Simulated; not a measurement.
# O8Bi4As2Li2, PBE: a self-consistent calculation at fixed positions

Program: an electronic-structure code (development build), plane waves with its own PAW datasets. The cell is a known structure type with other elements put in, then strained and with its atoms displaced. It was generated, and needn't be a real material.

## Input

Lengths are in Å, energies in eV and positions fractional. Keys for the starting density, mixing and convergence are left out.

```yaml
crystal:
  lattice:
    - [5.448011, 0.002888, -0.017833]
    - [2.721043, -5.635376, -0.001366]
    - [0.024511, 0.010119, -7.521221]
  atoms:
    - { symbol: O, position: [0.390229, 0.232787, 0.364521] }
    - { symbol: O, position: [0.655071, 0.720924, 0.885114] }
    - { symbol: Bi, position: [0.35424, 0.232254, 0.996494] }
    - { symbol: Bi, position: [0.587954, 0.807599, 0.489413] }
    - { symbol: O, position: [0.172638, 0.671369, 0.493247] }
    - { symbol: O, position: [0.866841, 0.319244, 0.978756] }
    - { symbol: As, position: [0.30461, 0.424646, 0.530807] }
    - { symbol: As, position: [0.704582, 0.601877, 0.054334] }
    - { symbol: Li, position: [0.769775, 0.473644, 0.767536] }
    - { symbol: Li, position: [0.208883, 0.63659, 0.256679] }
    - { symbol: O, position: [0.102474, 0.333342, 0.688892] }
    - { symbol: O, position: [0.890232, 0.711596, 0.157652] }
    - { symbol: O, position: [0.562444, 0.344081, 0.662086] }
    - { symbol: O, position: [0.428478, 0.662119, 0.131952] }
    - { symbol: Bi, position: [0.912538, 0.15781, 0.327155] }
    - { symbol: Bi, position: [0.104248, 0.865376, 0.840824] }
kpoints:
  mp_grid: { grid: [4, 3, 3], shift: [0.5, 0.0, 0.5] }
magnetization:
  spin_polarized: false
scf:
  occupations: { method: fermi_dirac }
  lower_state_search: "off"
hamiltonian:
  pseudopotentials: { kind: paw }
  xc: pbe
basis:
  ecutwfc: 420
```

## Result

- Free energy: -64232.0505 eV per cell, -4014.5032 eV per atom (its zero depends on the PAW datasets)
- Energy extrapolated to zero smearing: -64231.9422 eV per cell
- Valence electrons: 144
- k-points at the start of the run: 18
- Spin: not polarised

Electrons near each atom are the smooth valence density's integral over a sphere (radii in Å: O 0.95, Bi 1.40, As 1.40, Li 1.40). The spheres may overlap, only waves up to 11 Å⁻¹ are summed, and the values aren't ionic charges.

| Atom | Electrons |
|---|---|
| O 1 | 5.79 |
| O 2 | 6.27 |
| Bi 3 | 12.59 |
| Bi 4 | 12.61 |
| O 5 | 6.27 |
| O 6 | 5.80 |
| As 7 | 18.28 |
| As 8 | 19.28 |
| Li 9 | 5.79 |
| Li 10 | 5.52 |
| O 11 | 5.65 |
| O 12 | 5.83 |
| O 13 | 5.86 |
| O 14 | 6.12 |
| Bi 15 | 12.64 |
| Bi 16 | 12.56 |

Long-wave Fourier components of the smooth valence density, as its integral over the cell times exp(-iG·r), in electrons:

| h k l | d, Å | Re | Im |
|---|---|---|---|
| 0 0 1 | 7.521 | 2.98 | -1.88 |
| 0 1 0 | 5.637 | -21.3 | 2.06 |
| 1 0 0 | 4.907 | -7.03 | -3.48 |
| 1 1 0 | 4.903 | -4.63 | -3.00 |
| 0 1 -1 | 4.516 | -2.01 | 9.97 |
| 0 1 1 | 4.505 | -0.26 | 5.58 |
| 1 0 1 | 4.123 | 13.2 | 17.1 |
| 1 1 1 | 4.116 | -4.89 | -21.9 |
| 1 1 -1 | 4.099 | -1.07 | -22.6 |
| 1 0 -1 | 4.097 | -3.31 | 15.5 |
| 0 0 2 | 3.760 | 25.8 | 1.88 |
| 0 1 -2 | 3.132 | -17.0 | -19.5 |
| 0 1 2 | 3.124 | -9.20 | 26.9 |
| 1 -1 0 | 3.095 | 22.8 | 1.95 |

This state isn't known to be the ground state.
